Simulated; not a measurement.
# Cu2Yb2As4, PBE: a self-consistent calculation at fixed positions

Program: an electronic-structure code (development build), plane waves with its own PAW datasets. The cell is a slab in vacuum. It was generated, and needn't be a real material.

## Input

Lengths are in Å, energies in eV and positions fractional. Keys for the starting density, mixing and convergence are left out.

```yaml
crystal:
  lattice:
    - [5.275032, 0.0, 0.0]
    - [0.280677, 9.627995, 0.0]
    - [0.0, 0.0, 14.36693]
  atoms:
    - { symbol: Cu, position: [0.790743, 0.495375, 0.138939] }
    - { symbol: Cu, position: [0.347736, 0.527892, 0.148837] }
    - { symbol: Yb, position: [0.147235, 0.231863, 0.046301] }
    - { symbol: Yb, position: [0.566624, 0.809221, 0.071408] }
    - { symbol: As, position: [0.896166, 0.006798, 0.147656] }
    - { symbol: As, position: [0.395659, 0.020555, 0.136919] }
    - { symbol: As, position: [0.589169, 0.328206, 0.045321] }
    - { symbol: As, position: [0.06763, 0.686568, 0.03489] }
kpoints:
  mp_grid: { grid: [4, 2, 1], shift: [0.0, 0.0, 0.0] }
magnetization:
  spin_polarized: false
scf:
  occupations: { method: fermi_dirac }
  lower_state_search: "off"
hamiltonian:
  pseudopotentials: { kind: paw }
  xc: pbe
basis:
  ecutwfc: 420
```

## Result

- Free energy: -60261.7372 eV per cell, -7532.7172 eV per atom (its zero depends on the PAW datasets)
- Energy extrapolated to zero smearing: -60261.5901 eV per cell
- Valence electrons: 146
- k-points at the start of the run: 6
- Spin: not polarised

Electrons near each atom are the smooth valence density's integral over a sphere (radii in Å: Cu 1.40, Yb 1.40, As 1.40). The spheres may overlap, only waves up to 11 Å⁻¹ are summed, and the values aren't ionic charges.

| Atom | Electrons |
|---|---|
| Cu 1 | 18.33 |
| Cu 2 | 18.24 |
| Yb 3 | 22.11 |
| Yb 4 | 22.18 |
| As 5 | 13.85 |
| As 6 | 14.19 |
| As 7 | 14.03 |
| As 8 | 13.82 |

Long-wave Fourier components of the smooth valence density, as its integral over the cell times exp(-iG·r), in electrons:

| h k l | d, Å | Re | Im |
|---|---|---|---|
| 0 0 1 | 14.367 | 114 | -76.7 |
| 0 1 0 | 9.628 | -9.51 | -0.58 |
| 0 1 1 | 7.998 | -4.63 | 3.44 |
| 0 1 -1 | 7.998 | -9.08 | -6.86 |
| 0 0 2 | 7.184 | 42.0 | -105 |
| 0 1 2 | 5.758 | 2.00 | 1.66 |
| 0 1 -2 | 5.758 | -3.68 | -10.5 |
| 1 0 0 | 5.273 | -11.2 | -3.96 |
| 1 0 1 | 4.950 | -6.32 | 4.43 |
| 1 0 -1 | 4.950 | -9.02 | -14.0 |
| 0 2 0 | 4.814 | 7.40 | 1.40 |
| 0 0 3 | 4.789 | -17.3 | -77.8 |
| 1 1 0 | 4.683 | -9.63 | -12.4 |
| 1 -1 0 | 4.569 | 11.0 | 6.82 |

This state isn't known to be the ground state.
